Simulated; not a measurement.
# SbTl2Cl6, r2SCAN: a self-consistent calculation at fixed positions

Program: an electronic-structure code (development build), plane waves with its own PAW datasets. The cell is a known structure type with other elements put in, then strained and with its atoms displaced. It was generated, and needn't be a real material.

## Input

Lengths are in Å, energies in eV and positions fractional. Keys for the starting density, mixing and convergence are left out.

```yaml
crystal:
  lattice:
    - [-0.279369, 5.258639, 5.160507]
    - [5.071125, -0.095169, 4.976307]
    - [4.966865, 4.970179, 0.009091]
  atoms:
    - { symbol: Sb, position: [0.012003, 0.987067, 0.980072] }
    - { symbol: Tl, position: [0.242044, 0.249719, 0.230627] }
    - { symbol: Tl, position: [0.771021, 0.772972, 0.741238] }
    - { symbol: Cl, position: [0.743749, 0.241876, 0.25797] }
    - { symbol: Cl, position: [0.211945, 0.763159, 0.253941] }
    - { symbol: Cl, position: [0.254691, 0.756006, 0.764372] }
    - { symbol: Cl, position: [0.778696, 0.262787, 0.764175] }
    - { symbol: Cl, position: [0.26181, 0.194726, 0.774508] }
    - { symbol: Cl, position: [0.769593, 0.749807, 0.231442] }
kpoints:
  mp_grid: { grid: [3, 3, 3], shift: [0.0, 0.0, 0.0] }
magnetization:
  spin_polarized: false
scf:
  occupations: { method: fermi_dirac }
  lower_state_search: "off"
hamiltonian:
  pseudopotentials: { kind: paw }
  xc: r2scan
basis:
  ecutwfc: 500
```

## Result

- Free energy: -35926.1070 eV per cell, -3991.7897 eV per atom (its zero depends on the PAW datasets)
- Energy extrapolated to zero smearing: -35926.0572 eV per cell
- Valence electrons: 83
- k-points at the start of the run: 14
- Spin: not polarised

Electrons near each atom are the smooth valence density's integral over a sphere (radii in Å: Sb 1.40, Tl 1.40, Cl 1.28). The spheres may overlap, only waves up to 11 Å⁻¹ are summed, and the values aren't ionic charges.

| Atom | Electrons |
|---|---|
| Sb 1 | 13.23 |
| Tl 2 | 11.07 |
| Tl 3 | 11.07 |
| Cl 4 | 6.16 |
| Cl 5 | 6.24 |
| Cl 6 | 6.27 |
| Cl 7 | 6.25 |
| Cl 8 | 6.28 |
| Cl 9 | 6.23 |

Long-wave Fourier components of the smooth valence density, as its integral over the cell times exp(-iG·r), in electrons:

| h k l | d, Å | Re | Im |
|---|---|---|---|
| 1 0 0 | 6.208 | 17.0 | -0.87 |
| 0 1 0 | 5.917 | 16.5 | 1.19 |
| 1 1 1 | 5.778 | 12.8 | 1.22 |
| 0 0 1 | 5.765 | 15.2 | 1.34 |
| 1 0 1 | 5.149 | 3.31 | -2.07 |
| 0 1 1 | 5.146 | 2.57 | 3.01 |
| 1 1 0 | 5.059 | 3.32 | 1.04 |
| 1 -1 0 | 3.781 | 17.6 | -4.48 |
| 2 1 1 | 3.675 | 17.8 | 0.05 |
| 1 0 -1 | 3.667 | 17.2 | -3.35 |
| 1 2 1 | 3.551 | 16.6 | -2.45 |
| 0 1 -1 | 3.546 | 17.6 | -3.65 |
| 1 1 2 | 3.513 | 17.0 | 6.23 |
| 2 0 1 | 3.207 | 1.33 | -0.10 |

This state isn't known to be the ground state.
